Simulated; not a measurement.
# F12Co2Sn2, PBE +U: a self-consistent calculation at fixed positions

Program: an electronic-structure code (development build), plane waves with its own PAW datasets. The cell matches entry 1537435 of the Crystallography Open Database, at 1.011 times its volume per atom.

## Input

Lengths are in Å, energies in eV and positions fractional. Keys for the starting density, mixing and convergence are left out.

```yaml
crystal:
  lattice:
    - [2.614712, 1.50960857, 4.66075049]
    - [-2.614712, 1.50960857, 4.66075049]
    - [0.0, -6.03841419, 9.32150097]
  atoms:
    - { symbol: F, position: [0.421, 0.809, 0.0095] }
    - { symbol: F, position: [0.421, 0.809, 0.5095] }
    - { symbol: F, position: [0.019, 0.421, 0.4045] }
    - { symbol: F, position: [0.019, 0.421, 0.9045] }
    - { symbol: F, position: [0.809, 0.019, 0.2105] }
    - { symbol: F, position: [0.809, 0.019, 0.7105] }
    - { symbol: F, position: [0.579, 0.191, 0.4905] }
    - { symbol: F, position: [0.579, 0.191, 0.9905] }
    - { symbol: F, position: [0.981, 0.579, 0.0955] }
    - { symbol: F, position: [0.981, 0.579, 0.5955] }
    - { symbol: F, position: [0.191, 0.981, 0.2895] }
    - { symbol: F, position: [0.191, 0.981, 0.7895] }
    - { symbol: Co, position: [0.5, 0.5, 0.25] }
    - { symbol: Co, position: [0.5, 0.5, 0.75] }
    - { symbol: Sn, position: [0.0, 0.0, 0.0] }
    - { symbol: Sn, position: [0.0, 0.0, 0.5] }
kpoints:
  mp_grid: { grid: [4, 4, 2], shift: [0.0, 0.0, 0.5] }
magnetization:
  spin_polarized: true
scf:
  occupations: { method: fermi_dirac }
hamiltonian:
  pseudopotentials: { kind: paw }
  xc: pbe
  hubbard:
    projectors: all-electron-ortho-atomic
    sites: [{ species: Co, l: d, u_eff: 4.17 }]
basis:
  ecutwfc: 420
```

## Result

- Free energy: -31998.1839 eV per cell, -1999.8865 eV per atom (its zero depends on the PAW datasets)
- Energy extrapolated to zero smearing: -31998.1839 eV per cell
- Valence electrons: 146
- k-points at the start of the run: 16
- Spin: collinear
- Total spin moment of the cell: about 6.0 μB

Electrons near each atom are the smooth valence density's integral over a sphere (radii in Å: F 0.96, Co 1.39, Sn 1.40). The spheres may overlap, only waves up to 11 Å⁻¹ are summed, and the values aren't ionic charges. The spin moments are the program's own, from other spheres that don't overlap.

| Atom | Electrons | Spin moment, μB |
|---|---|---|
| F 1 | 6.69 | 0.01 |
| F 2 | 6.69 | 0.01 |
| F 3 | 6.69 | 0.01 |
| F 4 | 6.69 | 0.01 |
| F 5 | 6.69 | 0.01 |
| F 6 | 6.69 | 0.01 |
| F 7 | 6.69 | 0.01 |
| F 8 | 6.69 | 0.01 |
| F 9 | 6.69 | 0.01 |
| F 10 | 6.69 | 0.01 |
| F 11 | 6.69 | 0.01 |
| F 12 | 6.69 | 0.01 |
| Co 13 | 15.34 | 2.78 |
| Co 14 | 15.34 | 2.78 |
| Sn 15 | 12.78 | 0.00 |
| Sn 16 | 12.78 | 0.00 |

Long-wave Fourier components of the smooth valence density, as its integral over the cell times exp(-iG·r), in electrons:

| h k l | d, Å | Re | Im |
|---|---|---|---|
| 1 1 2 | 4.661 | -7.27 | 0.00 |
| 0 1 0 | 4.309 | 4.11 | 0.00 |
| 1 0 0 | 4.309 | 4.11 | 0.00 |
| 0 0 2 | 4.309 | 4.11 | 0.00 |
| 1 1 0 | 3.801 | 37.5 | 0.00 |
| 0 1 2 | 3.801 | 37.5 | 0.00 |
| 1 0 2 | 3.801 | 37.5 | 0.00 |
| 1 2 2 | 2.767 | 45.8 | 0.00 |
| 2 1 2 | 2.767 | 45.8 | 0.00 |
| 1 1 4 | 2.767 | 45.8 | 0.00 |
| 1 0 -2 | 2.615 | 10.4 | 0.00 |
| 0 1 -2 | 2.615 | 10.4 | 0.00 |
| 1 -1 0 | 2.615 | 10.4 | 0.00 |
| 2 2 2 | 2.379 | -17.9 | 0.00 |

This state isn't known to be the ground state.
